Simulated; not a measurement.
# SrZn4As3Hg, a composed functional: a self-consistent calculation at fixed positions

Program: an electronic-structure code (development build), plane waves with its own PAW datasets. The cell is a crystal's, with a point defect. It was generated, and needn't be a real material.

## Input

Lengths are in Å, energies in eV and positions fractional. Keys for the starting density, mixing and convergence are left out.

```yaml
crystal:
  lattice:
    - [2.394324, 3.729453, 0.009346]
    - [-2.188866, 3.610832, -0.056528]
    - [0.104571, -2.518325, 11.825476]
  atoms:
    - { symbol: Sr, position: [0.513057, 0.478102, 0.496893] }
    - { symbol: Zn, position: [0.106874, 0.020052, 0.275363] }
    - { symbol: Zn, position: [0.86126, 0.971257, 0.737176] }
    - { symbol: Zn, position: [0.351628, 0.289798, 0.899345] }
    - { symbol: Zn, position: [0.697584, 0.69317, 0.079478] }
    - { symbol: As, position: [0.290327, 0.206878, 0.666772] }
    - { symbol: As, position: [0.783548, 0.722773, 0.315271] }
    - { symbol: As, position: [0.016007, 0.025617, 0.004407] }
    - { symbol: Hg, position: [0.380661, 0.368854, 0.220467] }
kpoints:
  mp_grid: { grid: [5, 5, 2], shift: [0.5, 0.0, 0.0] }
magnetization:
  spin_polarized: false
scf:
  occupations: { method: fermi_dirac }
  lower_state_search: "off"
hamiltonian:
  pseudopotentials: { kind: paw }
  xc: { exchange: { rpbe: 0.64, rpw86: 0.36 }, correlation: lda }
basis:
  ecutwfc: 420
```

## Result

- Free energy: -45742.1165 eV per cell, -5082.4574 eV per atom (its zero depends on the PAW datasets)
- Energy extrapolated to zero smearing: -45742.0644 eV per cell
- Valence electrons: 123
- k-points at the start of the run: 26
- Spin: not polarised

Electrons near each atom are the smooth valence density's integral over a sphere (radii in Å: Sr 1.40, Zn 1.40, As 1.40, Hg 1.40). The spheres may overlap, only waves up to 11 Å⁻¹ are summed, and the values aren't ionic charges.

| Atom | Electrons |
|---|---|
| Sr 1 | 8.07 |
| Zn 2 | 11.53 |
| Zn 3 | 11.09 |
| Zn 4 | 11.00 |
| Zn 5 | 11.15 |
| As 6 | 14.14 |
| As 7 | 14.28 |
| As 8 | 13.98 |
| Hg 9 | 18.89 |

Long-wave Fourier components of the smooth valence density, as its integral over the cell times exp(-iG·r), in electrons:

| h k l | d, Å | Re | Im |
|---|---|---|---|
| 0 0 1 | 11.805 | 12.6 | -18.9 |
| 0 0 2 | 5.903 | -22.8 | -5.73 |
| 1 0 0 | 3.963 | -1.05 | -8.23 |
| 0 0 3 | 3.935 | 25.0 | 14.0 |
| 1 0 -1 | 3.868 | 0.99 | -2.84 |
| 0 1 0 | 3.757 | 9.74 | -12.9 |
| 0 1 -1 | 3.731 | -8.69 | -15.8 |
| 1 0 1 | 3.655 | 12.6 | 2.20 |
| 1 1 -1 | 3.652 | 10.1 | 2.05 |
| 1 1 0 | 3.580 | -8.14 | 14.6 |
| 0 1 1 | 3.446 | 22.5 | 12.0 |
| 1 0 -2 | 3.443 | 2.89 | 1.54 |
| 1 1 -2 | 3.404 | 16.7 | -20.9 |
| 0 1 -2 | 3.387 | -0.81 | 5.65 |

This state isn't known to be the ground state.
